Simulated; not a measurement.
# Ga8Ba2, PBE: a self-consistent calculation at fixed positions

Program: an electronic-structure code (development build), plane waves with its own PAW datasets. The cell is strained, with displaced atoms. It was generated, and needn't be a real material.

## Input

Lengths are in Å, energies in eV and positions fractional. Keys for the starting density, mixing and convergence are left out.

```yaml
crystal:
  lattice:
    - [-2.21456, 6.72252, 5.336558]
    - [4.39901, -0.00952, -0.000654]
    - [2.195521, 2.19693, -5.289022]
  atoms:
    - { symbol: Ga, position: [0.380124, 0.263844, 0.876589] }
    - { symbol: Ga, position: [0.871442, 0.267183, 0.36389] }
    - { symbol: Ga, position: [0.12765, 0.747998, 0.612486] }
    - { symbol: Ga, position: [0.624977, 0.745895, 0.120386] }
    - { symbol: Ga, position: [0.18364, 0.368599, 0.440208] }
    - { symbol: Ga, position: [0.692034, 0.372225, 0.930629] }
    - { symbol: Ga, position: [0.306767, 0.625572, 0.062711] }
    - { symbol: Ga, position: [0.81162, 0.625656, 0.573681] }
    - { symbol: Ba, position: [0.990876, 0.015866, 0.996056] }
    - { symbol: Ba, position: [0.502787, 0.013509, 0.497992] }
kpoints:
  mp_grid: { grid: [2, 5, 3], shift: [0.0, 0.0, 0.0] }
magnetization:
  spin_polarized: false
scf:
  occupations: { method: fermi_dirac }
  lower_state_search: "off"
hamiltonian:
  pseudopotentials: { kind: paw }
  xc: pbe
basis:
  ecutwfc: 420
```

## Result

- Free energy: -42167.3346 eV per cell, -4216.7335 eV per atom (its zero depends on the PAW datasets)
- Energy extrapolated to zero smearing: -42167.3003 eV per cell
- Valence electrons: 124
- k-points at the start of the run: 16
- Spin: not polarised

Electrons near each atom are the smooth valence density's integral over a sphere (radii in Å: Ga 1.40, Ba 1.40). The spheres may overlap, only waves up to 11 Å⁻¹ are summed, and the values aren't ionic charges.

| Atom | Electrons |
|---|---|
| Ga 1 | 12.12 |
| Ga 2 | 12.14 |
| Ga 3 | 12.15 |
| Ga 4 | 12.12 |
| Ga 5 | 12.19 |
| Ga 6 | 12.26 |
| Ga 7 | 12.15 |
| Ga 8 | 12.19 |
| Ba 9 | 7.42 |
| Ba 10 | 7.40 |

Long-wave Fourier components of the smooth valence density, as the integral over the cell of the density times exp(-iG·r), in electrons:

| h k l | d, Å | Re | Im |
|---|---|---|---|
| 1 0 0 | 8.253 | 0.32 | 1.07 |
| 0 0 1 | 5.511 | 0.34 | 0.39 |
| 1 0 -1 | 5.300 | -30.1 | 2.21 |
| 2 0 0 | 4.126 | -19.8 | -0.15 |
| 1 0 1 | 4.095 | -19.8 | 0.53 |
| 1 -1 -1 | 4.063 | -17.5 | 0.73 |
| 0 1 0 | 4.063 | -21.0 | -1.26 |
| 1 -1 0 | 3.882 | -1.14 | -0.11 |
| 0 1 1 | 3.869 | -0.48 | -1.03 |
| 2 0 -1 | 3.845 | 0.23 | 2.68 |
| 2 -1 -1 | 3.457 | 0.13 | -0.84 |
| 1 1 0 | 3.447 | 0.10 | -0.15 |
| 2 -1 0 | 3.139 | 7.22 | 0.22 |
| 1 1 1 | 3.125 | 7.20 | 0.14 |

This state isn't known to be the ground state.
